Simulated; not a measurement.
# P4Si2Mg2, r2SCAN: a self-consistent calculation at fixed positions

Program: an electronic-structure code (development build), plane waves with its own PAW datasets. The cell is a known structure type with other elements put in, at an estimated volume, with no exact symmetry. It was generated, and needn't be a real material.

## Input

Lengths are in Å, energies in eV and positions fractional. Keys for the starting density, mixing and convergence are left out.

```yaml
crystal:
  lattice:
    - [-0.12488646, 5.79954952, -0.09036947]
    - [5.72024423, -0.12488646, -0.02880937]
    - [2.82306747, 2.91697242, -5.03042015]
  atoms:
    - { symbol: P, position: [0.674655, 0.124294, 0.247541] }
    - { symbol: P, position: [0.88083, 0.931427, 0.744483] }
    - { symbol: P, position: [0.072703, 0.6305, 0.252377] }
    - { symbol: P, position: [0.371583, 0.317695, 0.756255] }
    - { symbol: Si, position: [0.009467, 0.002705, 0.001648] }
    - { symbol: Si, position: [0.752805, 0.238707, 0.493521] }
    - { symbol: Mg, position: [0.247466, 0.754703, 0.497163] }
    - { symbol: Mg, position: [0.490295, 0.498598, 0.006423] }
kpoints:
  mp_grid: { grid: [4, 4, 4], shift: [0.5, 0.5, 0.0] }
magnetization:
  spin_polarized: false
scf:
  occupations: { method: fermi_dirac }
  lower_state_search: "off"
hamiltonian:
  pseudopotentials: { kind: paw }
  xc: r2scan
basis:
  ecutwfc: 500
```

## Result

- Free energy: -8171.4589 eV per cell, -1021.4324 eV per atom (its zero depends on the PAW datasets)
- Energy extrapolated to zero smearing: -8171.4589 eV per cell
- Valence electrons: 48
- k-points at the start of the run: 32
- Spin: not polarised

Electrons near each atom are the smooth valence density's integral over a sphere (radii in Å: P 1.39, Si 1.40, Mg 1.40). The spheres may overlap, only waves up to 11 Å⁻¹ are summed, and the values aren't ionic charges.

| Atom | Electrons |
|---|---|
| P 1 | 4.84 |
| P 2 | 4.77 |
| P 3 | 4.83 |
| P 4 | 4.85 |
| Si 5 | 3.89 |
| Si 6 | 3.78 |
| Mg 7 | 9.00 |
| Mg 8 | 8.96 |

Long-wave Fourier components of the smooth valence density, as the integral over the cell of the density times exp(-iG·r), in electrons:

| h k l | d, Å | Re | Im |
|---|---|---|---|
| 1 0 1 | 5.076 | -4.78 | 4.13 |
| 0 1 1 | 4.979 | -4.66 | -4.46 |
| 0 0 1 | 4.969 | 0.02 | -0.59 |
| 1 0 0 | 4.937 | -4.15 | -5.27 |
| 0 1 0 | 4.931 | -3.78 | 4.32 |
| 1 -1 0 | 4.160 | 0.03 | -0.06 |
| 1 1 1 | 3.983 | 0.11 | -0.15 |
| 1 -1 1 | 3.213 | 16.9 | 8.58 |
| 1 -1 -1 | 3.167 | 16.8 | -7.29 |
| 1 1 2 | 3.154 | 16.7 | -7.83 |
| 1 1 0 | 3.064 | 16.4 | 7.67 |
| 1 0 2 | 2.916 | -6.42 | -6.95 |
| 2 0 1 | 2.897 | 9.53 | 0.80 |
| 0 1 2 | 2.880 | -6.78 | 7.19 |

This state isn't known to be the ground state.
